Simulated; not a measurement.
# Pd7Hg, PBE: a self-consistent calculation at fixed positions

Program: an electronic-structure code (development build), plane waves with its own PAW datasets. The cell is a known structure type with other elements put in, at an estimated volume. It was generated, and needn't be a real material.

## Input

Lengths are in Å, energies in eV and positions fractional. Keys for the starting density, mixing and convergence are left out.

```yaml
crystal:
  lattice:
    - [0.0, 4.020249, 4.020249]
    - [4.020249, 0.0, 4.020249]
    - [4.020249, 4.020249, 0.0]
  atoms:
    - { symbol: Pd, position: [0.5, 0.5, 0.5] }
    - { symbol: Pd, position: [0.5, 0.0, 0.0] }
    - { symbol: Pd, position: [0.5, 0.0, 0.5] }
    - { symbol: Pd, position: [0.0, 0.5, 0.5] }
    - { symbol: Pd, position: [0.0, 0.5, 0.0] }
    - { symbol: Pd, position: [0.5, 0.5, 0.0] }
    - { symbol: Pd, position: [0.0, 0.0, 0.5] }
    - { symbol: Hg, position: [0.0, 0.0, 0.0] }
kpoints:
  mp_grid: { grid: [4, 4, 4], shift: [0.0, 0.0, 0.0] }
magnetization:
  spin_polarized: false
scf:
  occupations: { method: fermi_dirac }
  lower_state_search: "off"
hamiltonian:
  pseudopotentials: { kind: paw }
  xc: pbe
basis:
  ecutwfc: 420
```

## Result

- Free energy: -62623.9155 eV per cell, -7827.9894 eV per atom (its zero depends on the PAW datasets)
- Energy extrapolated to zero smearing: -62623.6878 eV per cell
- Valence electrons: 146
- k-points at the start of the run: 8
- Spin: not polarised

Electrons near each atom are the smooth valence density's integral over a sphere (radii in Å: Pd 1.40, Hg 1.40). The spheres may overlap, only waves up to 11 Å⁻¹ are summed, and the values aren't ionic charges.

| Atom | Electrons |
|---|---|
| Pd 1 | 17.20 |
| Pd 2 | 17.24 |
| Pd 3 | 17.24 |
| Pd 4 | 17.24 |
| Pd 5 | 17.24 |
| Pd 6 | 17.24 |
| Pd 7 | 17.24 |
| Hg 8 | 18.73 |

Long-wave Fourier components of the smooth valence density, as its integral over the cell times exp(-iG·r), in electrons:

| h k l | d, Å | Re | Im |
|---|---|---|---|
| 0 0 1 | 4.642 | 1.32 | 0.00 |
| 0 1 0 | 4.642 | 1.32 | 0.00 |
| 1 0 0 | 4.642 | 1.32 | 0.00 |
| 1 1 1 | 4.642 | 1.32 | 0.00 |
| 0 1 1 | 4.020 | 1.16 | 0.00 |
| 1 0 1 | 4.020 | 1.16 | 0.00 |
| 1 1 0 | 4.020 | 1.16 | 0.00 |
| 0 1 -1 | 2.843 | 0.77 | 0.00 |
| 1 0 -1 | 2.843 | 0.77 | 0.00 |
| 1 1 2 | 2.843 | 0.77 | 0.00 |
| 1 -1 0 | 2.843 | 0.77 | 0.00 |
| 1 2 1 | 2.843 | 0.77 | 0.00 |
| 2 1 1 | 2.843 | 0.77 | 0.00 |
| 0 1 2 | 2.424 | 0.58 | 0.00 |

This state isn't known to be the ground state.
